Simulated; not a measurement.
# Pd2O4Ag4, PBE: a self-consistent calculation at fixed positions

Program: an electronic-structure code (development build), plane waves with its own PAW datasets. The cell is disordered. It was generated, and needn't be a real material.

## Input

Lengths are in Å, energies in eV and positions fractional. Keys for the starting density, mixing and convergence are left out.

```yaml
crystal:
  lattice:
    - [5.625062, -0.963345, -0.655593]
    - [-0.589401, 4.772679, 1.551659]
    - [0.874747, -0.058885, 5.837864]
  atoms:
    - { symbol: Pd, position: [0.304798, 0.510913, 0.571787] }
    - { symbol: Pd, position: [0.765982, 0.771027, 0.716749] }
    - { symbol: O, position: [0.883805, 0.747585, 0.195977] }
    - { symbol: O, position: [0.450042, 0.826717, 0.209903] }
    - { symbol: O, position: [0.628847, 0.446478, 0.38432] }
    - { symbol: O, position: [0.569137, 0.106474, 0.644737] }
    - { symbol: Ag, position: [0.218147, 0.01749, 0.453849] }
    - { symbol: Ag, position: [0.179498, 0.702717, 0.944773] }
    - { symbol: Ag, position: [0.427187, 0.266305, 0.994472] }
    - { symbol: Ag, position: [0.816848, 0.160432, 0.250794] }
kpoints:
  mp_grid: { grid: [4, 4, 3], shift: [0.0, 0.0, 0.5] }
magnetization:
  spin_polarized: false
scf:
  occupations: { method: fermi_dirac }
  lower_state_search: "off"
hamiltonian:
  pseudopotentials: { kind: paw }
  xc: pbe
basis:
  ecutwfc: 420
```

## Result

- Free energy: -46562.3439 eV per cell, -4656.2344 eV per atom (its zero depends on the PAW datasets)
- Energy extrapolated to zero smearing: -46562.2014 eV per cell
- Valence electrons: 136
- k-points at the start of the run: 26
- Spin: not polarised

Electrons near each atom are the smooth valence density's integral over a sphere (radii in Å: Pd 1.40, O 0.95, Ag 1.40). The spheres may overlap, only waves up to 11 Å⁻¹ are summed, and the values aren't ionic charges.

| Atom | Electrons |
|---|---|
| Pd 1 | 17.12 |
| Pd 2 | 17.02 |
| O 3 | 5.33 |
| O 4 | 5.44 |
| O 5 | 5.31 |
| O 6 | 5.36 |
| Ag 7 | 18.10 |
| Ag 8 | 17.98 |
| Ag 9 | 18.02 |
| Ag 10 | 17.93 |

Long-wave Fourier components of the smooth valence density, as its integral over the cell times exp(-iG·r), in electrons:

| h k l | d, Å | Re | Im |
|---|---|---|---|
| 0 0 1 | 5.624 | -5.33 | -2.75 |
| 1 0 0 | 5.419 | -11.2 | -14.3 |
| 0 1 0 | 4.583 | 6.61 | 5.02 |
| 1 -1 0 | 4.261 | 4.20 | -8.83 |
| 0 1 1 | 4.234 | -27.6 | -11.8 |
| 1 0 1 | 4.184 | 7.92 | -5.82 |
| 1 -1 -1 | 3.732 | -15.3 | -21.2 |
| 1 0 -1 | 3.671 | -9.30 | 6.14 |
| 1 -1 1 | 3.138 | -11.9 | 2.71 |
| 0 1 -1 | 3.121 | 12.3 | 14.3 |
| 1 1 1 | 3.045 | -19.6 | 1.47 |
| 1 1 0 | 3.039 | 10.2 | 23.9 |
| 0 0 2 | 2.812 | 8.49 | -2.55 |
| 0 1 2 | 2.804 | -8.73 | -5.08 |

This state isn't known to be the ground state.
